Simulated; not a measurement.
# Pd4Sm2, PBE: a self-consistent calculation at fixed positions

Program: an electronic-structure code (development build), plane waves with its own PAW datasets. The cell is a known structure type with other elements put in, then strained and with its atoms displaced. It was generated, and needn't be a real material.

## Input

Lengths are in Å, energies in eV and positions fractional. Keys for the starting density, mixing and convergence are left out.

```yaml
crystal:
  lattice:
    - [0.043786, 3.757547, 3.764172]
    - [3.666829, 0.005499, 3.80246]
    - [3.62044, 3.749445, 0.051888]
  atoms:
    - { symbol: Pd, position: [0.61771, 0.628444, 0.62245] }
    - { symbol: Pd, position: [0.115061, 0.629767, 0.62872] }
    - { symbol: Pd, position: [0.627426, 0.631513, 0.122957] }
    - { symbol: Pd, position: [0.627819, 0.119068, 0.627719] }
    - { symbol: Sm, position: [0.990365, 0.99807, 0.013958] }
    - { symbol: Sm, position: [0.248179, 0.24442, 0.248413] }
kpoints:
  mp_grid: { grid: [4, 4, 4], shift: [0.0, 0.5, 0.5] }
magnetization:
  spin_polarized: false
scf:
  occupations: { method: fermi_dirac }
  lower_state_search: "off"
hamiltonian:
  pseudopotentials: { kind: paw }
  xc: pbe
basis:
  ecutwfc: 420
```

## Result

- Free energy: -44375.4141 eV per cell, -7395.9023 eV per atom (its zero depends on the PAW datasets)
- Energy extrapolated to zero smearing: -44374.6699 eV per cell
- Valence electrons: 104
- k-points at the start of the run: 32
- Spin: not polarised

Electrons near each atom are the smooth valence density's integral over a sphere (radii in Å: Pd 1.40, Sm 1.40). The spheres may overlap, only waves up to 11 Å⁻¹ are summed, and the values aren't ionic charges.

| Atom | Electrons |
|---|---|
| Pd 1 | 17.59 |
| Pd 2 | 17.62 |
| Pd 3 | 17.63 |
| Pd 4 | 17.61 |
| Sm 5 | 13.88 |
| Sm 6 | 13.87 |

Long-wave Fourier components of the smooth valence density, as its integral over the cell times exp(-iG·r), in electrons:

| h k l | d, Å | Re | Im |
|---|---|---|---|
| 1 1 1 | 4.321 | -10.4 | -8.41 |
| 0 1 0 | 4.313 | -7.22 | 10.4 |
| 1 0 0 | 4.253 | -8.33 | 10.1 |
| 0 0 1 | 4.240 | -8.48 | 8.30 |
| 1 1 0 | 3.756 | -1.15 | 0.29 |
| 1 0 1 | 3.751 | -0.13 | -0.48 |
| 0 1 1 | 3.621 | -0.69 | -1.23 |
| 2 1 1 | 2.659 | 15.2 | -1.56 |
| 0 1 -1 | 2.649 | 15.1 | 0.48 |
| 1 2 1 | 2.639 | 15.0 | -1.02 |
| 1 -1 0 | 2.606 | 14.8 | 0.76 |
| 1 1 2 | 2.604 | 14.8 | -0.82 |
| 1 0 -1 | 2.576 | 14.6 | 0.80 |
| 2 2 1 | 2.275 | 20.8 | -16.9 |

This state isn't known to be the ground state.
